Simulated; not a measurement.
# Tl4S6Zr2, a composed functional: a self-consistent calculation at fixed positions

Program: an electronic-structure code (development build), plane waves with its own PAW datasets. The cell is a crystal's, with a point defect. It was generated, and needn't be a real material.

## Input

Lengths are in Å, energies in eV and positions fractional. Keys for the starting density, mixing and convergence are left out.

```yaml
crystal:
  lattice:
    - [7.735989, 0.020832, -0.061249]
    - [0.009908, 3.941886, 0.145063]
    - [-1.385415, 0.389016, 10.412099]
  atoms:
    - { symbol: Tl, position: [0.064085, 0.224219, 0.65406] }
    - { symbol: Tl, position: [0.934966, 0.730826, 0.320652] }
    - { symbol: Tl, position: [0.747183, 0.265671, 0.006426] }
    - { symbol: S, position: [0.240294, 0.74179, 0.997884] }
    - { symbol: Zr, position: [0.40571, 0.24374, 0.328596] }
    - { symbol: Zr, position: [0.583017, 0.761258, 0.660283] }
    - { symbol: S, position: [0.137476, 0.292146, 0.19923] }
    - { symbol: S, position: [0.881606, 0.741872, 0.81891] }
    - { symbol: S, position: [0.460655, 0.21999, 0.782366] }
    - { symbol: S, position: [0.547743, 0.750257, 0.201153] }
    - { symbol: Tl, position: [0.700997, 0.255932, 0.51596] }
    - { symbol: S, position: [0.31201, 0.764012, 0.478174] }
kpoints:
  mp_grid: { grid: [3, 5, 2], shift: [0.5, 0.0, 0.5] }
magnetization:
  spin_polarized: false
scf:
  occupations: { method: fermi_dirac }
  lower_state_search: "off"
hamiltonian:
  pseudopotentials: { kind: paw }
  xc:
    exchange: { pbe: { weight: 1.0, kappa: 0.554, mu: 0.184 } }
    correlation: lyp
basis:
  ecutwfc: 420
```

## Result

- Free energy: -59121.1065 eV per cell, -4926.7589 eV per atom (its zero depends on the PAW datasets)
- Energy extrapolated to zero smearing: -59120.9559 eV per cell
- Valence electrons: 112
- k-points at the start of the run: 15
- Spin: not polarised

Electrons near each atom are the smooth valence density's integral over a sphere (radii in Å: Tl 1.40, S 1.32, Zr 1.40). The spheres may overlap, only waves up to 11 Å⁻¹ are summed, and the values aren't ionic charges.

| Atom | Electrons |
|---|---|
| Tl 1 | 11.18 |
| Tl 2 | 11.21 |
| Tl 3 | 11.15 |
| S 4 | 4.83 |
| Zr 5 | 10.07 |
| Zr 6 | 10.08 |
| S 7 | 5.29 |
| S 8 | 5.18 |
| S 9 | 5.25 |
| S 10 | 5.20 |
| Tl 11 | 11.53 |
| S 12 | 5.37 |

Long-wave Fourier components of the smooth valence density, as the integral over the cell of the density times exp(-iG·r), in electrons:

| h k l | d, Å | Re | Im |
|---|---|---|---|
| 0 0 1 | 10.379 | -16.2 | -1.36 |
| 1 0 0 | 7.660 | -4.79 | 11.6 |
| 1 0 -1 | 6.623 | 10.9 | 1.86 |
| 1 0 1 | 5.787 | -2.86 | 0.19 |
| 0 0 2 | 5.190 | -4.40 | -3.71 |
| 1 0 -2 | 4.607 | -5.29 | 9.84 |
| 1 0 2 | 4.041 | -1.12 | 11.2 |
| 0 1 0 | 3.934 | -0.26 | -9.72 |
| 2 0 0 | 3.830 | 2.44 | -2.89 |
| 0 1 1 | 3.773 | 1.17 | 4.85 |
| 2 0 -1 | 3.769 | -22.6 | 1.40 |
| 0 1 -1 | 3.591 | -5.00 | -2.12 |
| 1 1 0 | 3.521 | 0.15 | 0.04 |
| 1 -1 0 | 3.478 | -3.42 | -3.12 |

This state isn't known to be the ground state.
